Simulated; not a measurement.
# HgO2, a composed functional: a self-consistent calculation at fixed positions

Program: an electronic-structure code (development build), plane waves with its own PAW datasets. The cell is strained, with displaced atoms. It was generated, and needn't be a real material.

## Input

Lengths are in Å, energies in eV and positions fractional. Keys for the starting density, mixing and convergence are left out.

```yaml
crystal:
  lattice:
    - [2.234031, 2.728323, 1.2e-05]
    - [2.233999, -2.728297, -2.8e-05]
    - [1.113221, -1.8e-05, -3.336686]
  atoms:
    - { symbol: Hg, position: [0.007537, 0.994576, 0.005328] }
    - { symbol: O, position: [0.480651, 0.479506, 0.711935] }
    - { symbol: O, position: [0.524984, 0.528016, 0.294987] }
kpoints:
  mp_grid: { grid: [5, 5, 5], shift: [0.0, 0.0, 0.0] }
magnetization:
  spin_polarized: false
scf:
  occupations: { method: fermi_dirac, width: 0.133 }
  lower_state_search: "off"
hamiltonian:
  pseudopotentials: { kind: paw }
  xc: { exchange: r2scan, correlation: pbesol }
basis:
  ecutwfc: 500
```

## Result

- Free energy: -14976.0878 eV per cell, -4992.0293 eV per atom (its zero depends on the PAW datasets)
- Energy extrapolated to zero smearing: -14976.0860 eV per cell
- Valence electrons: 32
- k-points at the start of the run: 63
- Spin: not polarised

Electrons near each atom are the smooth valence density's integral over a sphere (radii in Å: Hg 1.40, O 0.95). The spheres may overlap, only waves up to 11 Å⁻¹ are summed, and the values aren't ionic charges.

| Atom | Electrons |
|---|---|
| Hg 1 | 18.62 |
| O 2 | 5.76 |
| O 3 | 5.76 |

Long-wave Fourier components of the smooth valence density, as the integral over the cell of the density times exp(-iG·r), in electrons:

| h k l | d, Å | Re | Im |
|---|---|---|---|
| 1 0 0 | 3.347 | 4.30 | -0.47 |
| 0 1 0 | 3.347 | 4.32 | 0.68 |
| 0 0 1 | 3.337 | 11.3 | -0.40 |
| 0 1 1 | 2.729 | 14.6 | -0.14 |
| 1 0 1 | 2.729 | 14.5 | -1.04 |
| 1 -1 0 | 2.728 | 19.4 | -0.88 |
| 1 1 0 | 2.119 | 14.8 | -0.37 |
| 1 1 1 | 2.118 | 5.37 | -0.20 |
| 1 0 -1 | 2.114 | 9.27 | -0.12 |
| 0 1 -1 | 2.114 | 9.16 | 0.58 |
| 1 -1 -1 | 2.112 | 6.89 | -0.45 |
| 1 -1 1 | 2.112 | 7.00 | -0.95 |
| 2 0 0 | 1.674 | 9.81 | -0.68 |
| 0 2 0 | 1.674 | 9.78 | 0.19 |

This state isn't known to be the ground state.
